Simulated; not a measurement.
# Co2Cr3Yb, r2SCAN: a self-consistent calculation at fixed positions

Program: an electronic-structure code (development build), plane waves with its own PAW datasets. The cell is a crystal's, with a point defect. It was generated, and needn't be a real material.

## Input

Lengths are in Å, energies in eV and positions fractional. Keys for the starting density, mixing and convergence are left out.

```yaml
crystal:
  lattice:
    - [0.001925, 4.385876, 4.460172]
    - [4.456412, 0.118826, 4.343271]
    - [4.661523, 4.474087, -0.086285]
  atoms:
    - { symbol: Co, position: [0.007284, 0.997212, 0.005699] }
    - { symbol: Co, position: [0.261238, 0.245492, 0.252586] }
    - { symbol: Cr, position: [0.63449, 0.645693, 0.585695] }
    - { symbol: Cr, position: [0.132092, 0.615216, 0.642543] }
    - { symbol: Cr, position: [0.624072, 0.616336, 0.120913] }
    - { symbol: Yb, position: [0.634131, 0.111977, 0.62201] }
kpoints:
  mp_grid: { grid: [4, 4, 4], shift: [0.5, 0.0, 0.0] }
magnetization:
  spin_polarized: false
scf:
  occupations: { method: fermi_dirac }
  lower_state_search: standard
hamiltonian:
  pseudopotentials: { kind: paw }
  xc: r2scan
basis:
  ecutwfc: 500
```

## Result

- Free energy: -34195.7848 eV per cell, -5699.2975 eV per atom (its zero depends on the PAW datasets)
- Energy extrapolated to zero smearing: -34195.3318 eV per cell
- Valence electrons: 100
- k-points at the start of the run: 32
- Spin: not polarised

Electrons near each atom are the smooth valence density's integral over a sphere (radii in Å: Co 1.39, Cr 1.40, Yb 1.40). The spheres may overlap, only waves up to 11 Å⁻¹ are summed, and the values aren't ionic charges.

| Atom | Electrons |
|---|---|
| Co 1 | 15.73 |
| Co 2 | 15.73 |
| Cr 3 | 12.65 |
| Cr 4 | 12.66 |
| Cr 5 | 12.64 |
| Yb 6 | 21.93 |

Long-wave Fourier components of the smooth valence density, as its integral over the cell times exp(-iG·r), in electrons:

| h k l | d, Å | Re | Im |
|---|---|---|---|
| 0 0 1 | 5.287 | -9.04 | 5.81 |
| 1 1 1 | 5.158 | -6.79 | -8.81 |
| 1 0 0 | 5.151 | -7.95 | 8.02 |
| 0 1 0 | 4.977 | 6.09 | -2.78 |
| 0 1 1 | 4.551 | -2.14 | 7.77 |
| 1 1 0 | 4.441 | -2.14 | 8.63 |
| 1 0 1 | 4.367 | 2.78 | -8.02 |
| 1 0 -1 | 3.253 | 33.1 | -5.54 |
| 1 1 2 | 3.227 | 33.7 | -7.18 |
| 2 1 1 | 3.127 | 32.9 | -1.15 |
| 1 2 1 | 3.109 | 18.5 | -1.39 |
| 0 1 -1 | 3.101 | 17.6 | -1.94 |
| 1 -1 0 | 3.080 | 18.4 | 1.43 |
| 0 1 2 | 2.798 | 18.6 | 19.1 |

This state isn't known to be the ground state.
